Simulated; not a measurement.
# In4Tl2, r2SCAN: a self-consistent calculation at fixed positions

Program: an electronic-structure code (development build), plane waves with its own PAW datasets. The cell is a slab in vacuum. It was generated, and needn't be a real material.

## Input

Lengths are in Å, energies in eV and positions fractional. Keys for the starting density, mixing and convergence are left out.

```yaml
crystal:
  lattice:
    - [5.512422, 0.0, 0.0]
    - [-2.727293, 4.771854, 0.0]
    - [0.0, 0.0, 19.063679]
  atoms:
    - { symbol: In, position: [0.06303, 0.050577, 0.209362] }
    - { symbol: In, position: [0.074937, 0.040546, 0.070381] }
    - { symbol: In, position: [0.286007, 0.615204, 0.12162] }
    - { symbol: In, position: [0.692408, 0.316021, 0.310116] }
    - { symbol: Tl, position: [0.358295, 0.617459, 0.291649] }
    - { symbol: Tl, position: [0.693062, 0.375495, 0.134672] }
kpoints:
  mp_grid: { grid: [4, 4, 1], shift: [0.5, 0.5, 0.0] }
magnetization:
  spin_polarized: false
scf:
  occupations: { method: fermi_dirac, width: 0.0223 }
  lower_state_search: "off"
hamiltonian:
  pseudopotentials: { kind: paw }
  xc: r2scan
basis:
  ecutwfc: 500
```

## Result

- Free energy: -45362.1322 eV per cell, -7560.3554 eV per atom (its zero depends on the PAW datasets)
- Energy extrapolated to zero smearing: -45362.1287 eV per cell
- Valence electrons: 78
- k-points at the start of the run: 8
- Spin: not polarised

Electrons near each atom are the smooth valence density's integral over a sphere (radii in Å: In 1.40, Tl 1.40). The spheres may overlap, only waves up to 11 Å⁻¹ are summed, and the values aren't ionic charges.

| Atom | Electrons |
|---|---|
| In 1 | 11.42 |
| In 2 | 11.43 |
| In 3 | 11.42 |
| In 4 | 11.29 |
| Tl 5 | 11.24 |
| Tl 6 | 11.30 |

Long-wave Fourier components of the smooth valence density, as its integral over the cell times exp(-iG·r), in electrons:

| h k l | d, Å | Re | Im |
|---|---|---|---|
| 0 0 1 | 19.064 | 24.5 | -60.4 |
| 0 0 2 | 9.532 | -23.2 | -25.1 |
| 0 0 3 | 6.355 | -3.62 | -4.90 |
| 1 0 0 | 4.786 | 2.97 | -7.40 |
| 0 1 0 | 4.772 | -6.47 | -8.57 |
| 0 0 4 | 4.766 | -10.9 | -18.4 |
| 1 -1 0 | 4.761 | 3.34 | -0.28 |
| 1 0 1 | 4.642 | 5.17 | -7.14 |
| 1 0 -1 | 4.642 | 13.7 | -8.11 |
| 0 1 1 | 4.629 | -2.33 | 6.53 |
| 0 1 -1 | 4.629 | 11.4 | -8.76 |
| 1 -1 1 | 4.619 | 8.65 | -1.94 |
| 1 -1 -1 | 4.619 | 7.37 | -1.16 |
| 1 0 2 | 4.277 | -3.02 | -12.1 |

This state isn't known to be the ground state.
